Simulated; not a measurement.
# Sb3PO4Nd2, PBE: a self-consistent calculation at fixed positions

Program: an electronic-structure code (development build), plane waves with its own PAW datasets. The cell is a crystal's, with a point defect. It was generated, and needn't be a real material.

## Input

Lengths are in Å, energies in eV and positions fractional. Keys for the starting density, mixing and convergence are left out.

```yaml
crystal:
  lattice:
    - [5.648533, -0.016043, 0.008649]
    - [2.841798, -5.931743, 0.066356]
    - [-0.00841, 0.055197, -5.354766]
  atoms:
    - { symbol: Sb, position: [0.376561, 0.251686, 0.741633] }
    - { symbol: P, position: [0.631648, 0.759578, 0.253206] }
    - { symbol: Sb, position: [0.077741, 0.84425, 0.709697] }
    - { symbol: Sb, position: [0.907548, 0.171329, 0.208121] }
    - { symbol: O, position: [0.197188, 0.02548, 0.021357] }
    - { symbol: O, position: [0.781773, 0.972283, 0.491434] }
    - { symbol: O, position: [0.738524, 0.009838, 0.0114] }
    - { symbol: O, position: [0.234395, 0.005084, 0.455309] }
    - { symbol: Nd, position: [0.70527, 0.510818, 0.775505] }
    - { symbol: Nd, position: [0.231998, 0.489594, 0.298838] }
kpoints:
  mp_grid: { grid: [4, 3, 4], shift: [0.0, 0.5, 0.5] }
magnetization:
  spin_polarized: false
scf:
  occupations: { method: fermi_dirac }
  lower_state_search: "off"
hamiltonian:
  pseudopotentials: { kind: paw }
  xc: pbe
basis:
  ecutwfc: 420
```

## Result

- Free energy: -37130.8936 eV per cell, -3713.0894 eV per atom (its zero depends on the PAW datasets)
- Energy extrapolated to zero smearing: -37130.2766 eV per cell
- Valence electrons: 102
- k-points at the start of the run: 24
- Spin: not polarised

Electrons near each atom are the smooth valence density's integral over a sphere (radii in Å: Sb 1.40, P 1.39, O 0.95, Nd 1.40). The spheres may overlap, only waves up to 11 Å⁻¹ are summed, and the values aren't ionic charges.

| Atom | Electrons |
|---|---|
| Sb 1 | 13.13 |
| P 2 | 4.16 |
| Sb 3 | 13.35 |
| Sb 4 | 13.80 |
| O 5 | 5.77 |
| O 6 | 5.67 |
| O 7 | 5.62 |
| O 8 | 5.60 |
| Nd 9 | 11.59 |
| Nd 10 | 11.65 |

Long-wave Fourier components of the smooth valence density, as its integral over the cell times exp(-iG·r), in electrons:

| h k l | d, Å | Re | Im |
|---|---|---|---|
| 0 1 0 | 5.923 | 12.8 | -9.99 |
| 0 0 1 | 5.354 | -1.96 | 6.15 |
| 1 1 0 | 5.110 | 11.8 | 6.62 |
| 1 0 0 | 5.087 | 10.8 | -5.14 |
| 0 1 -1 | 4.013 | 6.64 | -3.30 |
| 0 1 1 | 3.931 | -4.01 | -8.09 |
| 1 1 -1 | 3.718 | 5.97 | -4.58 |
| 1 0 1 | 3.699 | 1.99 | -1.70 |
| 1 0 -1 | 3.676 | -2.94 | 15.6 |
| 1 1 1 | 3.675 | -2.88 | -8.91 |
| 1 2 0 | 3.245 | 9.61 | 4.74 |
| 1 -1 0 | 3.228 | 14.3 | -4.62 |
| 0 2 0 | 2.961 | 11.5 | 0.46 |
| 2 1 0 | 2.824 | 21.1 | 2.64 |

This state isn't known to be the ground state.
